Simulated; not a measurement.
# Te2, PBE: a self-consistent calculation at fixed positions

Program: an electronic-structure code (development build), plane waves with its own PAW datasets. The system is an isolated atom, molecule or cluster in a periodic box.

## Input

Lengths are in Å, energies in eV and positions fractional. Keys for the starting density, mixing and convergence are left out.

```yaml
crystal:
  lattice:
    - [7.631506, 0.0, 0.0]
    - [0.0, 9.919077, 0.0]
    - [0.0, 0.0, 8.104379]
  atoms:
    - { symbol: Te, position: [0.9478, 0.146795, 0.548571] }
    - { symbol: Te, position: [0.673408, 0.164142, 0.7928] }
kpoints:
  mp_grid: { grid: [1, 1, 1], shift: [0.0, 0.0, 0.0] }
magnetization:
  spin_polarized: false
scf:
  occupations: { method: fermi_dirac }
  lower_state_search: "off"
hamiltonian:
  pseudopotentials: { kind: paw }
  xc: pbe
basis:
  ecutwfc: 420
```

## Result

- Free energy: -13957.8885 eV per cell, -6978.9442 eV per atom (its zero depends on the PAW datasets)
- Energy extrapolated to zero smearing: -13957.7510 eV per cell
- Valence electrons: 32
- k-points at the start of the run: 1
- Spin: not polarised

Electrons near each atom are the smooth valence density's integral over a sphere (radii in Å: Te 1.40). The spheres may overlap, only waves up to 11 Å⁻¹ are summed, and the values aren't ionic charges.

| Atom | Electrons |
|---|---|
| Te 1 | 13.86 |
| Te 2 | 13.86 |

Long-wave Fourier components of the smooth valence density, as its integral over the cell times exp(-iG·r), in electrons:

| h k l | d, Å | Re | Im |
|---|---|---|---|
| 0 1 0 | 9.919 | 16.8 | -24.9 |
| 0 0 1 | 8.104 | -10.1 | 18.6 |
| 1 0 0 | 7.631 | 7.03 | 17.6 |
| 0 1 1 | 6.276 | 8.69 | 16.8 |
| 0 1 -1 | 6.276 | -20.8 | -2.00 |
| 1 1 0 | 6.048 | 18.5 | 4.01 |
| 1 -1 0 | 6.048 | -9.39 | 13.8 |
| 1 0 1 | 5.556 | -26.2 | -3.09 |
| 1 0 -1 | 5.556 | -0.90 | 1.09 |
| 0 2 0 | 4.960 | -9.45 | -23.5 |
| 1 1 1 | 4.847 | -16.4 | 19.0 |
| 1 1 -1 | 4.847 | -0.01 | -0.03 |
| 1 -1 1 | 4.847 | -11.4 | -22.1 |
| 1 -1 -1 | 4.847 | -2.72 | -0.27 |

This state isn't known to be the ground state.
